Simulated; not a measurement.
# FeSnAg2S4, PBE: a self-consistent calculation at fixed positions

Program: an electronic-structure code (development build), plane waves with its own PAW datasets. The cell is strained, with displaced atoms. It was generated, and needn't be a real material.

## Input

Lengths are in Å, energies in eV and positions fractional. Keys for the starting density, mixing and convergence are left out.

```yaml
crystal:
  lattice:
    - [0.094987, 5.754879, 0.042916]
    - [5.780703, 0.094987, -0.070077]
    - [3.004748, 2.883961, -5.440894]
  atoms:
    - { symbol: Fe, position: [0.992669, 0.993896, 0.999682] }
    - { symbol: Sn, position: [0.504623, 0.503418, 0.99866] }
    - { symbol: Ag, position: [0.254946, 0.749975, 0.494327] }
    - { symbol: Ag, position: [0.747693, 0.257206, 0.499609] }
    - { symbol: S, position: [0.366233, 0.38216, 0.736461] }
    - { symbol: S, position: [0.624392, 0.111324, 0.262233] }
    - { symbol: S, position: [0.888903, 0.884991, 0.744794] }
    - { symbol: S, position: [0.119735, 0.618173, 0.266427] }
kpoints:
  mp_grid: { grid: [4, 4, 4], shift: [0.0, 0.5, 0.0] }
magnetization:
  spin_polarized: false
scf:
  occupations: { method: fermi_dirac }
  lower_state_search: "off"
hamiltonian:
  pseudopotentials: { kind: paw }
  xc: pbe
basis:
  ecutwfc: 420
```

## Result

- Free energy: -29293.7932 eV per cell, -3661.7241 eV per atom (its zero depends on the PAW datasets)
- Energy extrapolated to zero smearing: -29293.6294 eV per cell
- Valence electrons: 92
- k-points at the start of the run: 32
- Spin: not polarised

Electrons near each atom are the smooth valence density's integral over a sphere (radii in Å: Fe 1.40, Sn 1.40, Ag 1.40, S 1.32). The spheres may overlap, only waves up to 11 Å⁻¹ are summed, and the values aren't ionic charges.

| Atom | Electrons |
|---|---|
| Fe 1 | 15.28 |
| Sn 2 | 12.22 |
| Ag 3 | 18.31 |
| Ag 4 | 18.21 |
| S 5 | 5.39 |
| S 6 | 5.39 |
| S 7 | 5.38 |
| S 8 | 5.39 |

Long-wave Fourier components of the smooth valence density, as its integral over the cell times exp(-iG·r), in electrons:

| h k l | d, Å | Re | Im |
|---|---|---|---|
| 0 0 1 | 5.426 | -8.83 | -0.48 |
| 0 1 1 | 5.153 | 4.59 | 0.71 |
| 1 0 0 | 5.115 | 2.67 | 0.61 |
| 1 0 1 | 5.050 | 3.69 | 1.52 |
| 0 1 0 | 5.048 | 2.33 | 0.86 |
| 1 1 1 | 4.146 | -7.07 | 1.11 |
| 1 -1 0 | 4.010 | -6.94 | 0.23 |
| 1 1 2 | 3.304 | 47.2 | -11.1 |
| 1 1 0 | 3.284 | 47.3 | 11.8 |
| 1 -1 -1 | 3.269 | 47.3 | -12.2 |
| 1 -1 1 | 3.182 | 46.7 | 12.4 |
| 0 1 2 | 3.100 | 1.39 | 0.55 |
| 1 0 -1 | 3.084 | 4.01 | 0.72 |
| 1 0 2 | 3.041 | 3.11 | 1.14 |

This state isn't known to be the ground state.
